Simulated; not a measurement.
# F6AsK, a composed functional: a self-consistent calculation at fixed positions

Program: an electronic-structure code (development build), plane waves with its own PAW datasets. The cell matches entry 2310854 of the Crystallography Open Database, at 1.032 times its volume per atom.

## Input

Lengths are in Å, energies in eV and positions fractional. Keys for the starting density, mixing and convergence are left out.

```yaml
crystal:
  lattice:
    - [3.715157, 2.144947, 2.437359]
    - [-3.715157, 2.144947, 2.437359]
    - [0.0, -4.289895, 2.437359]
  atoms:
    - { symbol: F, position: [0.269, 0.269, 0.918] }
    - { symbol: F, position: [0.918, 0.269, 0.269] }
    - { symbol: F, position: [0.269, 0.918, 0.269] }
    - { symbol: F, position: [0.731, 0.731, 0.082] }
    - { symbol: F, position: [0.082, 0.731, 0.731] }
    - { symbol: F, position: [0.731, 0.082, 0.731] }
    - { symbol: As, position: [0.0, 0.0, 0.0] }
    - { symbol: K, position: [0.5, 0.5, 0.5] }
kpoints:
  mp_grid: { grid: [2, 2, 2], shift: [0, 0, 0] }
magnetization:
  spin_polarized: false
scf:
  occupations: { method: gaussian, width: 0.0863 }
hamiltonian:
  pseudopotentials: { kind: paw }
  xc:
    exchange: pbe
    correlation: pbe
    exx: { coeff: 0.165, omega: 0.297 }
basis:
  ecutwfc: 420
```

## Result

The hybrid ran on the mesh above. Its free energy and density were then corrected to a 4×4×4 mesh, by adding the change that a PBE run showed between the two meshes.

- Free energy: -11246.0692 eV per cell, -1405.7587 eV per atom (its zero depends on the PAW datasets)
- Valence electrons: 66
- k-points at the start of the run: 4
- Spin: not polarised

Electrons near each atom are the smooth valence density's integral over a sphere (radii in Å: F 0.96, As 1.40, K 1.40). The spheres may overlap, only waves up to 11 Å⁻¹ are summed, and the values aren't ionic charges.

| Atom | Electrons |
|---|---|
| F 1 | 6.69 |
| F 2 | 6.69 |
| F 3 | 6.69 |
| F 4 | 6.69 |
| F 5 | 6.69 |
| F 6 | 6.69 |
| As 7 | 15.23 |
| K 8 | 7.81 |

Long-wave Fourier components of the smooth valence density, as its integral over the cell times exp(-iG·r), in electrons:

| h k l | d, Å | Re | Im |
|---|---|---|---|
| 0 0 1 | 4.831 | 13.3 | 0.00 |
| 0 1 0 | 4.831 | 13.3 | 0.00 |
| 1 0 0 | 4.831 | 13.3 | 0.00 |
| 0 1 -1 | 3.715 | 14.5 | 0.00 |
| 1 0 -1 | 3.715 | 14.5 | 0.00 |
| 1 -1 0 | 3.715 | 14.5 | 0.00 |
| 1 0 1 | 3.179 | 13.0 | 0.00 |
| 0 1 1 | 3.179 | 13.0 | 0.00 |
| 1 1 0 | 3.179 | 13.0 | 0.00 |
| 1 1 -1 | 2.945 | 15.4 | 0.00 |
| 1 -1 1 | 2.945 | 15.4 | 0.00 |
| 1 -1 -1 | 2.945 | 15.4 | 0.00 |
| 1 1 1 | 2.437 | -23.2 | 0.00 |
| 0 0 2 | 2.415 | -1.23 | 0.00 |

This state isn't known to be the ground state.
